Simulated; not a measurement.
# Ge4Co2, a composed functional: a self-consistent calculation at fixed positions

Program: an electronic-structure code (development build), plane waves with its own PAW datasets. The cell is a known structure type with other elements put in, then strained and with its atoms displaced. It was generated, and needn't be a real material.

## Input

Lengths are in Å, energies in eV and positions fractional. Keys for the starting density, mixing and convergence are left out.

```yaml
crystal:
  lattice:
    - [-2.806839, 2.809428, 2.391096]
    - [2.811353, -2.850354, 2.444097]
    - [2.794658, 2.838173, -2.438833]
  atoms:
    - { symbol: Ge, position: [0.634475, 0.140664, 0.786458] }
    - { symbol: Ge, position: [0.104107, 0.286977, 0.516811] }
    - { symbol: Ge, position: [0.283391, 0.784056, 0.148199] }
    - { symbol: Ge, position: [0.829515, 0.672938, 0.507714] }
    - { symbol: Co, position: [0.286708, 0.331022, 0.032276] }
    - { symbol: Co, position: [0.825401, 0.724411, 0.095217] }
kpoints:
  mp_grid: { grid: [5, 5, 5], shift: [0.5, 0.5, 0.5] }
magnetization:
  spin_polarized: false
scf:
  occupations: { method: gaussian, width: 0.1063 }
  lower_state_search: "off"
hamiltonian:
  pseudopotentials: { kind: paw }
  xc: { exchange: { b88: 0.45, slater: 0.55 }, correlation: lda }
basis:
  ecutwfc: 420
```

## Result

- Free energy: -27299.6414 eV per cell, -4549.9402 eV per atom (its zero depends on the PAW datasets)
- Energy extrapolated to zero smearing: -27299.6319 eV per cell
- Valence electrons: 90
- k-points at the start of the run: 63
- Spin: not polarised

Electrons near each atom are the smooth valence density's integral over a sphere (radii in Å: Ge 1.40, Co 1.39). The spheres may overlap, only waves up to 11 Å⁻¹ are summed, and the values aren't ionic charges.

| Atom | Electrons |
|---|---|
| Ge 1 | 13.28 |
| Ge 2 | 13.39 |
| Ge 3 | 14.08 |
| Ge 4 | 13.69 |
| Co 5 | 17.74 |
| Co 6 | 18.20 |

Long-wave Fourier components of the smooth valence density, as its integral over the cell times exp(-iG·r), in electrons:

| h k l | d, Å | Re | Im |
|---|---|---|---|
| 1 -1 0 | 3.987 | 13.7 | -4.15 |
| 0 0 1 | 3.970 | 12.8 | -7.37 |
| 0 1 -1 | 3.704 | -20.7 | -2.21 |
| 0 1 0 | 3.664 | -7.43 | 2.87 |
| 1 0 -1 | 3.658 | -2.65 | -3.43 |
| 1 0 0 | 3.642 | 7.50 | -0.75 |
| 1 -1 1 | 2.824 | -0.57 | -12.5 |
| 1 -1 -1 | 2.803 | 6.78 | 5.39 |
| 1 1 -1 | 2.417 | 9.90 | 13.6 |
| 1 -2 1 | 2.254 | 9.67 | 5.02 |
| 0 1 -2 | 2.246 | -31.3 | -6.97 |
| 1 -2 0 | 2.240 | -37.4 | 2.14 |
| 1 0 -2 | 2.231 | 20.4 | -0.91 |
| 2 -1 0 | 2.224 | 32.0 | 0.65 |

This state isn't known to be the ground state.
